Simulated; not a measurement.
# BeNa4As2, PBE: a self-consistent calculation at fixed positions

Program: an electronic-structure code (development build), plane waves with its own PAW datasets. The cell is a known structure type with other elements put in, then strained and with its atoms displaced. It was generated, and needn't be a real material.

## Input

Lengths are in Å, energies in eV and positions fractional. Keys for the starting density, mixing and convergence are left out.

```yaml
crystal:
  lattice:
    - [2.481829, 4.368968, 0.029948]
    - [-2.536407, 4.400479, 0.048134]
    - [-0.00934, -2.854898, 7.579724]
  atoms:
    - { symbol: Be, position: [0.013319, 0.993463, 0.99777] }
    - { symbol: Na, position: [0.399758, 0.34942, 0.129724] }
    - { symbol: Na, position: [0.628981, 0.645678, 0.881175] }
    - { symbol: As, position: [0.077472, 0.112532, 0.247017] }
    - { symbol: As, position: [0.915304, 0.944557, 0.76452] }
    - { symbol: Na, position: [0.204171, 0.205681, 0.615887] }
    - { symbol: Na, position: [0.784275, 0.774125, 0.367428] }
kpoints:
  mp_grid: { grid: [4, 4, 3], shift: [0.0, 0.0, 0.0] }
magnetization:
  spin_polarized: false
scf:
  occupations: { method: fermi_dirac }
  lower_state_search: "off"
hamiltonian:
  pseudopotentials: { kind: paw }
  xc: pbe
basis:
  ecutwfc: 420
```

## Result

- Free energy: -15752.3382 eV per cell, -2250.3340 eV per atom (its zero depends on the PAW datasets)
- Energy extrapolated to zero smearing: -15752.3357 eV per cell
- Valence electrons: 68
- k-points at the start of the run: 26
- Spin: not polarised

Electrons near each atom are the smooth valence density's integral over a sphere (radii in Å: Be 1.31, Na 1.40, As 1.40). The spheres may overlap, only waves up to 11 Å⁻¹ are summed, and the values aren't ionic charges.

| Atom | Electrons |
|---|---|
| Be 1 | 3.07 |
| Na 2 | 8.27 |
| Na 3 | 8.26 |
| As 4 | 14.28 |
| As 5 | 14.33 |
| Na 6 | 8.27 |
| Na 7 | 8.27 |

Long-wave Fourier components of the smooth valence density, as its integral over the cell times exp(-iG·r), in electrons:

| h k l | d, Å | Re | Im |
|---|---|---|---|
| 0 0 1 | 7.605 | 3.20 | -1.07 |
| 0 1 0 | 4.312 | 16.4 | -3.71 |
| 1 1 -1 | 4.291 | 16.3 | -2.02 |
| 1 0 0 | 4.258 | 15.1 | 1.54 |
| 1 1 0 | 4.117 | -1.10 | -3.19 |
| 0 1 -1 | 4.067 | 3.86 | -1.92 |
| 1 0 -1 | 4.046 | 0.20 | 0.92 |
| 0 0 2 | 3.802 | -22.0 | 1.76 |
| 0 1 1 | 3.499 | -15.5 | 3.34 |
| 1 0 1 | 3.454 | -15.7 | 2.47 |
| 1 1 -2 | 3.446 | -16.0 | 0.75 |
| 1 1 1 | 3.190 | 5.06 | 4.35 |
| 1 0 -2 | 3.137 | 5.75 | -2.78 |
| 0 1 -2 | 3.136 | 8.07 | 2.10 |

This state isn't known to be the ground state.
